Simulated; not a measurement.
# Al5PtSe8, r2SCAN: a self-consistent calculation at fixed positions

Program: an electronic-structure code (development build), plane waves with its own PAW datasets. The cell is a known structure type with other elements put in, then strained and with its atoms displaced. It was generated, and needn't be a real material.

## Input

Lengths are in Å, energies in eV and positions fractional. Keys for the starting density, mixing and convergence are left out.

```yaml
crystal:
  lattice:
    - [5.489929, 0.042703, 0.003749]
    - [0.042703, 5.544962, 0.057696]
    - [0.007521, 0.115746, 11.064109]
  atoms:
    - { symbol: Al, position: [0.970295, 0.464789, 0.264665] }
    - { symbol: Al, position: [0.463719, 0.993059, 0.731255] }
    - { symbol: Al, position: [0.022023, 0.477879, 0.752379] }
    - { symbol: Al, position: [0.433649, 0.044539, 0.233211] }
    - { symbol: Pt, position: [0.952179, 0.948248, 0.5329] }
    - { symbol: Al, position: [0.438469, 0.517356, 0.995314] }
    - { symbol: Se, position: [0.227193, 0.269958, 0.12103] }
    - { symbol: Se, position: [0.187974, 0.777375, 0.882948] }
    - { symbol: Se, position: [0.736394, 0.773611, 0.133326] }
    - { symbol: Se, position: [0.758398, 0.259812, 0.868236] }
    - { symbol: Se, position: [0.716989, 0.718569, 0.63553] }
    - { symbol: Se, position: [0.732695, 0.304172, 0.376411] }
    - { symbol: Se, position: [0.309149, 0.311901, 0.599773] }
    - { symbol: Se, position: [0.343119, 0.690378, 0.3832] }
kpoints:
  mp_grid: { grid: [4, 3, 2], shift: [0.5, 0.0, 0.5] }
magnetization:
  spin_polarized: false
scf:
  occupations: { method: fermi_dirac }
  lower_state_search: "off"
hamiltonian:
  pseudopotentials: { kind: paw }
  xc: r2scan
basis:
  ecutwfc: 500
```

## Result

- Free energy: -59069.4208 eV per cell, -4219.2443 eV per atom (its zero depends on the PAW datasets)
- Energy extrapolated to zero smearing: -59069.3569 eV per cell
- Valence electrons: 161
- k-points at the start of the run: 12
- Spin: not polarised

Electrons near each atom are the smooth valence density's integral over a sphere (radii in Å: Al 1.40, Pt 1.40, Se 1.40). The spheres may overlap, only waves up to 11 Å⁻¹ are summed, and the values aren't ionic charges.

| Atom | Electrons |
|---|---|
| Al 1 | 2.54 |
| Al 2 | 2.07 |
| Al 3 | 2.23 |
| Al 4 | 2.30 |
| Pt 5 | 17.04 |
| Al 6 | 2.12 |
| Se 7 | 15.48 |
| Se 8 | 15.21 |
| Se 9 | 15.09 |
| Se 10 | 15.15 |
| Se 11 | 15.61 |
| Se 12 | 15.26 |
| Se 13 | 15.02 |
| Se 14 | 14.90 |

Long-wave Fourier components of the smooth valence density, as its integral over the cell times exp(-iG·r), in electrons:

| h k l | d, Å | Re | Im |
|---|---|---|---|
| 0 0 1 | 11.062 | -16.5 | 2.75 |
| 0 1 0 | 5.544 | -3.20 | 4.65 |
| 0 0 2 | 5.531 | 12.7 | -5.74 |
| 1 0 0 | 5.489 | 2.90 | 7.27 |
| 0 1 1 | 4.998 | -3.87 | 1.65 |
| 1 0 1 | 4.920 | 0.08 | 2.08 |
| 0 1 -1 | 4.915 | 2.06 | -8.33 |
| 1 0 -1 | 4.915 | 4.35 | -12.8 |
| 0 1 2 | 3.957 | 12.3 | -5.86 |
| 1 1 0 | 3.931 | 11.6 | 7.31 |
| 1 0 2 | 3.898 | 8.97 | -7.63 |
| 1 0 -2 | 3.894 | 10.2 | -5.34 |
| 0 1 -2 | 3.875 | 5.99 | 7.27 |
| 1 -1 0 | 3.871 | 18.2 | 4.31 |

This state isn't known to be the ground state.
